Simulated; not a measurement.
# Ge2Tl2S2, a composed functional: a self-consistent calculation at fixed positions

Program: an electronic-structure code (development build), plane waves with its own PAW datasets. The cell is a known structure type with other elements put in, at an estimated volume. It was generated, and needn't be a real material.

## Input

Lengths are in Å, energies in eV and positions fractional. Keys for the starting density, mixing and convergence are left out.

```yaml
crystal:
  lattice:
    - [3.831168, 0.0, 0.0]
    - [0.0, 3.831168, 0.0]
    - [0.0, 0.0, 8.490123]
  atoms:
    - { symbol: Ge, position: [0.0, 0.0, 0.0] }
    - { symbol: Ge, position: [0.5, 0.5, 0.0] }
    - { symbol: Tl, position: [0.0, 0.5, 0.277] }
    - { symbol: Tl, position: [0.5, 0.0, 0.723] }
    - { symbol: S, position: [0.0, 0.5, 0.622] }
    - { symbol: S, position: [0.5, 0.0, 0.378] }
kpoints:
  mp_grid: { grid: [5, 5, 2], shift: [0.0, 0.0, 0.0] }
magnetization:
  spin_polarized: false
scf:
  occupations: { method: fermi_dirac, width: 0.1112 }
  lower_state_search: "off"
hamiltonian:
  pseudopotentials: { kind: paw }
  xc: { exchange: r2scan, correlation: pbesol }
basis:
  ecutwfc: 500
```

## Result

- Free energy: -33377.9301 eV per cell, -5562.9883 eV per atom (its zero depends on the PAW datasets)
- Energy extrapolated to zero smearing: -33377.8630 eV per cell
- Valence electrons: 66
- k-points at the start of the run: 12
- Spin: not polarised

Electrons near each atom are the smooth valence density's integral over a sphere (radii in Å: Ge 1.40, Tl 1.40, S 1.32). The spheres may overlap, only waves up to 11 Å⁻¹ are summed, and the values aren't ionic charges.

| Atom | Electrons |
|---|---|
| Ge 1 | 12.85 |
| Ge 2 | 12.85 |
| Tl 3 | 11.25 |
| Tl 4 | 11.25 |
| S 5 | 5.24 |
| S 6 | 5.24 |

Long-wave Fourier components of the smooth valence density, as its integral over the cell times exp(-iG·r), in electrons:

| h k l | d, Å | Re | Im |
|---|---|---|---|
| 0 0 1 | 8.490 | 14.5 | 0.00 |
| 0 0 2 | 4.245 | 5.66 | 0.00 |
| 0 1 1 | 3.492 | 0.00 | 11.1 |
| 0 1 -1 | 3.492 | 0.00 | -11.1 |
| 1 0 1 | 3.492 | 0.00 | -11.1 |
| 1 0 -1 | 3.492 | 0.00 | 11.1 |
| 0 1 2 | 2.844 | 0.00 | 0.53 |
| 0 1 -2 | 2.844 | 0.00 | -0.53 |
| 1 0 2 | 2.844 | 0.00 | -0.53 |
| 1 0 -2 | 2.844 | 0.00 | 0.53 |
| 0 0 3 | 2.830 | 28.1 | 0.00 |
| 1 1 0 | 2.709 | 1.36 | 0.00 |
| 1 -1 0 | 2.709 | 1.36 | 0.00 |
| 1 1 1 | 2.581 | 22.2 | 0.00 |

This state isn't known to be the ground state.
